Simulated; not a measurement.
# NiTeAg2S4, PBE: a self-consistent calculation at fixed positions

Program: an electronic-structure code (development build), plane waves with its own PAW datasets. The cell is a known structure type with other elements put in, then strained and with its atoms displaced. It was generated, and needn't be a real material.

## Input

Lengths are in Å, energies in eV and positions fractional. Keys for the starting density, mixing and convergence are left out.

```yaml
crystal:
  lattice:
    - [-0.00287, 5.778601, 0.000972]
    - [5.77044, -0.00287, 0.00234]
    - [2.881551, 2.886937, -5.51014]
  atoms:
    - { symbol: Ni, position: [0.979966, 0.98822, 0.017151] }
    - { symbol: Te, position: [0.464928, 0.447738, 0.028961] }
    - { symbol: Ag, position: [0.230307, 0.75473, 0.500277] }
    - { symbol: Ag, position: [0.739604, 0.243827, 0.517405] }
    - { symbol: S, position: [0.334207, 0.376757, 0.766833] }
    - { symbol: S, position: [0.592634, 0.104563, 0.26343] }
    - { symbol: S, position: [0.860561, 0.885858, 0.755627] }
    - { symbol: S, position: [0.124578, 0.660473, 0.253655] }
kpoints:
  mp_grid: { grid: [4, 4, 3], shift: [0.0, 0.0, 0.0] }
magnetization:
  spin_polarized: false
scf:
  occupations: { method: fermi_dirac }
  lower_state_search: "off"
hamiltonian:
  pseudopotentials: { kind: paw }
  xc: pbe
basis:
  ecutwfc: 420
```

## Result

- Free energy: -31607.8024 eV per cell, -3950.9753 eV per atom (its zero depends on the PAW datasets)
- Energy extrapolated to zero smearing: -31607.6971 eV per cell
- Valence electrons: 96
- k-points at the start of the run: 26
- Spin: not polarised

Electrons near each atom are the smooth valence density's integral over a sphere (radii in Å: Ni 1.38, Te 1.40, Ag 1.40, S 1.32). The spheres may overlap, only waves up to 11 Å⁻¹ are summed, and the values aren't ionic charges.

| Atom | Electrons |
|---|---|
| Ni 1 | 17.31 |
| Te 2 | 14.09 |
| Ag 3 | 18.31 |
| Ag 4 | 18.06 |
| S 5 | 5.37 |
| S 6 | 5.46 |
| S 7 | 5.31 |
| S 8 | 5.38 |

Long-wave Fourier components of the smooth valence density, as its integral over the cell times exp(-iG·r), in electrons:

| h k l | d, Å | Re | Im |
|---|---|---|---|
| 0 0 1 | 5.512 | -3.72 | -2.28 |
| 1 0 0 | 5.119 | 4.58 | -1.78 |
| 1 0 1 | 5.117 | 0.42 | 0.42 |
| 0 1 0 | 5.114 | 6.48 | -2.01 |
| 0 1 1 | 5.111 | 4.91 | -3.40 |
| 1 -1 0 | 4.085 | -3.33 | -2.68 |
| 1 1 1 | 4.081 | -4.31 | 3.74 |
| 1 -1 1 | 3.283 | 48.8 | 9.16 |
| 1 -1 -1 | 3.281 | 53.2 | -4.71 |
| 1 1 0 | 3.281 | 47.8 | 22.3 |
| 1 1 2 | 3.279 | 50.1 | -10.6 |
| 1 0 -1 | 3.101 | 5.54 | -1.44 |
| 0 1 -1 | 3.101 | 1.97 | -1.75 |
| 1 0 2 | 3.100 | 8.02 | 0.31 |

This state isn't known to be the ground state.
